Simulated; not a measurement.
# Bi3Ba2, PBE: a self-consistent calculation at fixed positions

Program: an electronic-structure code (development build), plane waves with its own PAW datasets. The cell matches entry 4311686 of the Crystallography Open Database, at 1.038 times its volume per atom.

## Input

Lengths are in Å, energies in eV and positions fractional. Keys for the starting density, mixing and convergence are left out.

```yaml
crystal:
  lattice:
    - [-2.43938362, 4.04437715, 5.05331991]
    - [2.43938362, -4.04437715, 5.05331991]
    - [2.43938362, 4.04437715, -5.05331991]
  atoms:
    - { symbol: Bi, position: [0.0, 0.0, 0.0] }
    - { symbol: Bi, position: [0.7032, 0.5, 0.2032] }
    - { symbol: Bi, position: [0.2968, 0.5, 0.7968] }
    - { symbol: Ba, position: [0.7245, 0.2245, 0.5] }
    - { symbol: Ba, position: [0.2755, 0.7755, 0.5] }
kpoints:
  mp_grid: { grid: [3, 4, 4], shift: [0.5, 0.5, 0.5] }
magnetization:
  spin_polarized: false
scf:
  occupations: { method: fermi_dirac }
  lower_state_search: "off"
hamiltonian:
  pseudopotentials: { kind: paw }
  xc: pbe
basis:
  ecutwfc: 420
```

## Result

- Free energy: -49092.7012 eV per cell, -9818.5402 eV per atom (its zero depends on the PAW datasets)
- Energy extrapolated to zero smearing: -49092.6623 eV per cell
- Valence electrons: 65
- k-points at the start of the run: 24
- Spin: not polarised

Electrons near each atom are the smooth valence density's integral over a sphere (radii in Å: Bi 1.40, Ba 1.40). The spheres may overlap, only waves up to 11 Å⁻¹ are summed, and the values aren't ionic charges.

| Atom | Electrons |
|---|---|
| Bi 1 | 12.79 |
| Bi 2 | 12.88 |
| Bi 3 | 12.88 |
| Ba 4 | 7.36 |
| Ba 5 | 7.36 |

Long-wave Fourier components of the smooth valence density, as its integral over the cell times exp(-iG·r), in electrons:

| h k l | d, Å | Re | Im |
|---|---|---|---|
| 0 1 -1 | 6.315 | 2.96 | 0.00 |
| 1 0 0 | 6.315 | 2.96 | 0.00 |
| 1 1 -1 | 5.053 | 22.8 | 0.00 |
| 0 1 0 | 4.394 | -9.11 | 0.00 |
| 1 0 -1 | 4.394 | -9.11 | 0.00 |
| 0 0 1 | 4.178 | 5.87 | 0.00 |
| 1 -1 0 | 4.178 | 5.87 | 0.00 |
| 1 -1 1 | 4.044 | 3.53 | 0.00 |
| 0 2 -1 | 3.220 | 20.7 | 0.00 |
| 1 1 0 | 3.220 | 20.7 | 0.00 |
| 1 1 -2 | 3.220 | 20.7 | 0.00 |
| 2 0 -1 | 3.220 | 20.7 | 0.00 |
| 0 2 -2 | 3.158 | -12.7 | 0.00 |
| 2 0 0 | 3.158 | -12.7 | 0.00 |

This state isn't known to be the ground state.
